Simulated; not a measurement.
# Mn2Br6F2, a composed functional: a self-consistent calculation at fixed positions

Program: an electronic-structure code (development build), plane waves with its own PAW datasets. The cell is a known structure type with other elements put in, then strained and with its atoms displaced. It was generated, and needn't be a real material.

## Input

Lengths are in Å, energies in eV and positions fractional. Keys for the starting density, mixing and convergence are left out.

```yaml
crystal:
  lattice:
    - [3.482634, 6.033798, -4.0e-05]
    - [-3.488464, 6.037164, -0.005974]
    - [0.005078, -0.002971, 5.955911]
  atoms:
    - { symbol: Mn, position: [0.00385, 0.009832, 0.015936] }
    - { symbol: Mn, position: [0.998243, 0.992531, 0.498423] }
    - { symbol: Br, position: [0.150073, 0.14389, 0.247925] }
    - { symbol: Br, position: [0.845657, 0.30611, 0.740526] }
    - { symbol: Br, position: [0.690881, 0.159577, 0.249399] }
    - { symbol: Br, position: [0.838167, 0.84833, 0.741959] }
    - { symbol: Br, position: [0.149257, 0.69878, 0.256382] }
    - { symbol: Br, position: [0.301867, 0.838395, 0.75552] }
    - { symbol: F, position: [0.317369, 0.324038, 0.754079] }
    - { symbol: F, position: [0.665132, 0.672399, 0.24422] }
kpoints:
  mp_grid: { grid: [3, 3, 3], shift: [0.0, 0.5, 0.0] }
magnetization:
  spin_polarized: false
scf:
  occupations: { method: fermi_dirac }
  lower_state_search: "off"
hamiltonian:
  pseudopotentials: { kind: paw }
  xc: { exchange: b88, correlation: pbe }
basis:
  ecutwfc: 420
```

## Result

- Free energy: -26197.8076 eV per cell, -2619.7808 eV per atom (its zero depends on the PAW datasets)
- Energy extrapolated to zero smearing: -26197.5936 eV per cell
- Valence electrons: 86
- k-points at the start of the run: 14
- Spin: not polarised

Electrons near each atom are the smooth valence density's integral over a sphere (radii in Å: Mn 1.40, Br 1.40, F 0.96). The spheres may overlap, only waves up to 11 Å⁻¹ are summed, and the values aren't ionic charges.

| Atom | Electrons |
|---|---|
| Mn 1 | 15.00 |
| Mn 2 | 15.02 |
| Br 3 | 6.20 |
| Br 4 | 6.07 |
| Br 5 | 6.10 |
| Br 6 | 6.05 |
| Br 7 | 6.13 |
| Br 8 | 6.08 |
| F 9 | 6.50 |
| F 10 | 6.51 |

Long-wave Fourier components of the smooth valence density, as its integral over the cell times exp(-iG·r), in electrons:

| h k l | d, Å | Re | Im |
|---|---|---|---|
| 0 1 0 | 6.039 | 29.5 | 0.02 |
| 1 1 0 | 6.035 | 28.5 | -0.90 |
| 1 0 0 | 6.034 | 29.4 | -0.22 |
| 0 0 1 | 5.956 | -0.19 | -1.41 |
| 0 1 -1 | 4.245 | -5.29 | 0.25 |
| 1 1 -1 | 4.241 | 4.35 | 0.24 |
| 1 0 1 | 4.241 | 4.54 | -1.74 |
| 1 1 1 | 4.237 | -5.13 | -4.48 |
| 1 0 -1 | 4.237 | -5.83 | 0.08 |
| 0 1 1 | 4.236 | 5.05 | -2.87 |
| 1 2 0 | 3.486 | 27.4 | 0.19 |
| 1 -1 0 | 3.486 | 27.6 | 0.29 |
| 2 1 0 | 3.483 | 27.5 | 0.04 |
| 0 2 0 | 3.020 | 5.85 | -0.40 |

This state isn't known to be the ground state.
